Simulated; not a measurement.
# Ge2Fe2Dy, LDA +U with spin-orbit coupling: a self-consistent calculation at fixed positions

Program: an electronic-structure code (development build), plane waves with its own PAW datasets. The cell is strained, with displaced atoms. It was generated, and needn't be a real material.

## Input

Lengths are in Å, energies in eV and positions fractional. Keys for the starting density, mixing and convergence are left out.

```yaml
crystal:
  lattice:
    - [0.001731, 3.859592, -0.001313]
    - [3.85766, 0.001731, -0.001233]
    - [1.931324, 1.932395, -5.075967]
  atoms:
    - { symbol: Ge, position: [0.385231, 0.395061, 0.243118] }
    - { symbol: Ge, position: [0.624387, 0.580903, 0.763309] }
    - { symbol: Fe, position: [0.745808, 0.236978, 0.508249], spin: 4, spin_axis: [0.33504, 0.33522, -0.88055] }
    - { symbol: Fe, position: [0.25009, 0.747065, 0.512434], spin: -4, spin_axis: [0.33504, 0.33522, -0.88055] }
    - { symbol: Dy, position: [0.979664, 0.006957, 0.994293], spin: 5, spin_axis: [0.33504, 0.33522, -0.88055] }
kpoints:
  mp_grid: { grid: [5, 5, 4], shift: [0.0, 0.5, 0.0] }
magnetization:
  noncollinear: true
  spin_orbit: true
scf:
  occupations: { method: fermi_dirac }
hamiltonian:
  pseudopotentials: { kind: paw_fr }
  xc: lda
  hubbard:
    projectors: all-electron-ortho-atomic
    sites:
      - { species: Dy, l: f, u_eff: 3.4 }
      - { species: Fe, l: d, u_eff: 4.45 }
basis:
  ecutwfc: 420
```

## Result

- Free energy: -27669.4355 eV per cell, -5533.8871 eV per atom (its zero depends on the PAW datasets)
- Energy extrapolated to zero smearing: -27669.4055 eV per cell
- Valence electrons: 80
- k-points at the start of the run: 100
- Spin: spinor wavefunctions
- Total spin moment of the cell: about (0.1, 0.1, -4.9) μB

Electrons near each atom are the smooth valence density's integral over a sphere (radii in Å: Ge 1.40, Fe 1.40, Dy 1.40). The spheres may overlap, only waves up to 11 Å⁻¹ are summed, and the values aren't ionic charges. The spin moments are the program's own, under a smooth weight round each atom that overlaps its neighbours', so an atom can show some of a neighbour's spin and they needn't add up to the total.

| Atom | Electrons | Spin moment (x, y, z), μB |
|---|---|---|
| Ge 1 | 13.58 | 0.00, 0.00, 0.00 |
| Ge 2 | 13.70 | 0.00, 0.00, 0.01 |
| Fe 3 | 16.05 | 0.97, -0.27, 2.15 |
| Fe 4 | 16.04 | -1.00, 0.31, -2.12 |
| Dy 5 | 17.90 | 0.11, 0.08, -4.69 |

Eigenvalues of the Hubbard occupation matrices (spin and orbital together):

- Fe 3 3d: 0.11 0.15 0.18 0.81 0.85 0.92 0.93 0.94 0.95 0.96
- Fe 4 3d: 0.12 0.15 0.17 0.80 0.86 0.93 0.94 0.94 0.94 0.95
- Dy 5 4f: 0.01 0.01 0.02 0.02 0.06 0.99 1.00 1.00 1.00 1.00 1.00 1.00 1.00 1.00

Long-wave Fourier components of the smooth valence density, as its integral over the cell times exp(-iG·r), in electrons:

| h k l | d, Å | Re | Im |
|---|---|---|---|
| 0 0 1 | 5.075 | -10.1 | 2.45 |
| 1 0 1 | 3.608 | -0.93 | 3.08 |
| 0 1 1 | 3.607 | 0.12 | -0.82 |
| 1 0 0 | 3.607 | -1.93 | 2.27 |
| 0 1 0 | 3.605 | -2.88 | -1.95 |
| 1 1 1 | 2.730 | 7.95 | 1.87 |
| 1 -1 0 | 2.727 | 7.75 | 0.88 |
| 1 0 2 | 2.545 | 21.1 | 1.50 |
| 0 1 2 | 2.544 | 25.5 | 0.74 |
| 1 0 -1 | 2.543 | 22.0 | 0.88 |
| 0 1 -1 | 2.543 | 19.2 | -0.08 |
| 0 0 2 | 2.537 | 13.8 | -1.19 |
| 1 1 2 | 2.405 | 28.0 | 0.28 |
| 1 1 0 | 2.403 | 34.0 | 2.31 |

This state isn't known to be the ground state. An open f shell has many self-consistent states, and a run often ends in a higher one.
